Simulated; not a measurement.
# Ba2O6NaOs, PBE: a self-consistent calculation at fixed positions

Program: an electronic-structure code (development build), plane waves with its own PAW datasets. The cell is a slab in vacuum. It was generated, and needn't be a real material.

## Input

Lengths are in Å, energies in eV and positions fractional. Keys for the starting density, mixing and convergence are left out.

```yaml
crystal:
  lattice:
    - [5.989318, 0.0, 0.0]
    - [3.072116, 5.186472, 0.0]
    - [0.0, 0.0, 20.68410064]
  atoms:
    - { symbol: Ba, position: [0.41287, 0.371602, 0.45943338] }
    - { symbol: Ba, position: [0.088525, 0.049037, 0.58889871] }
    - { symbol: O, position: [0.353983, 0.877701, 0.4565696] }
    - { symbol: O, position: [0.536647, 0.535895, 0.57154782] }
    - { symbol: O, position: [0.081286, 0.514774, 0.58691133] }
    - { symbol: O, position: [0.886038, 0.928451, 0.45591267] }
    - { symbol: O, position: [0.885098, 0.340335, 0.4559896] }
    - { symbol: O, position: [0.527804, 0.062156, 0.58905634] }
    - { symbol: Na, position: [0.670153, 0.738926, 0.51728754] }
    - { symbol: Os, position: [0.027274, 0.037458, 0.41094366] }
kpoints:
  mp_grid: { grid: [4, 4, 1], shift: [0.0, 0.5, 0.0] }
magnetization:
  spin_polarized: false
scf:
  occupations: { method: fermi_dirac }
  lower_state_search: "off"
hamiltonian:
  pseudopotentials: { kind: paw }
  xc: pbe
efield:
  axis: 3
  dipole_correction: true
  amplitude: -0.065
basis:
  ecutwfc: 420
```

## Result

- Free energy: -28166.0624 eV per cell, -2816.6062 eV per atom (its zero depends on the PAW datasets)
- Energy extrapolated to zero smearing: -28165.8344 eV per cell
- Valence electrons: 81
- k-points at the start of the run: 8
- Spin: not polarised

Electrons near each atom are the smooth valence density's integral over a sphere (radii in Å: Ba 1.40, O 0.95, Na 1.40, Os 1.40). The spheres may overlap, only waves up to 11 Å⁻¹ are summed, and the values aren't ionic charges.

| Atom | Electrons |
|---|---|
| Ba 1 | 7.34 |
| Ba 2 | 7.30 |
| O 3 | 5.59 |
| O 4 | 5.36 |
| O 5 | 5.28 |
| O 6 | 5.94 |
| O 7 | 5.64 |
| O 8 | 5.32 |
| Na 9 | 8.70 |
| Os 10 | 16.06 |

Long-wave Fourier components of the smooth valence density, as the integral over the cell of the density times exp(-iG·r), in electrons:

| h k l | d, Å | Re | Im |
|---|---|---|---|
| 0 0 1 | 20.684 | -72.6 | -0.59 |
| 0 0 2 | 10.342 | 50.7 | 1.81 |
| 0 0 3 | 6.895 | -23.1 | -4.08 |
| 1 1 0 | 5.220 | 10.2 | -10.2 |
| 0 1 0 | 5.186 | 13.6 | -0.54 |
| 0 0 4 | 5.171 | -1.78 | 7.30 |
| 1 0 0 | 5.153 | 7.44 | 0.45 |
| 1 1 1 | 5.061 | -10.2 | 0.39 |
| 1 1 -1 | 5.061 | -6.35 | 18.1 |
| 0 1 1 | 5.031 | -12.9 | -6.98 |
| 0 1 -1 | 5.031 | -9.33 | 6.05 |
| 1 0 1 | 5.000 | -5.01 | -8.41 |
| 1 0 -1 | 5.000 | -5.57 | 5.63 |
| 1 1 2 | 4.660 | 6.51 | 7.93 |

This state isn't known to be the ground state.
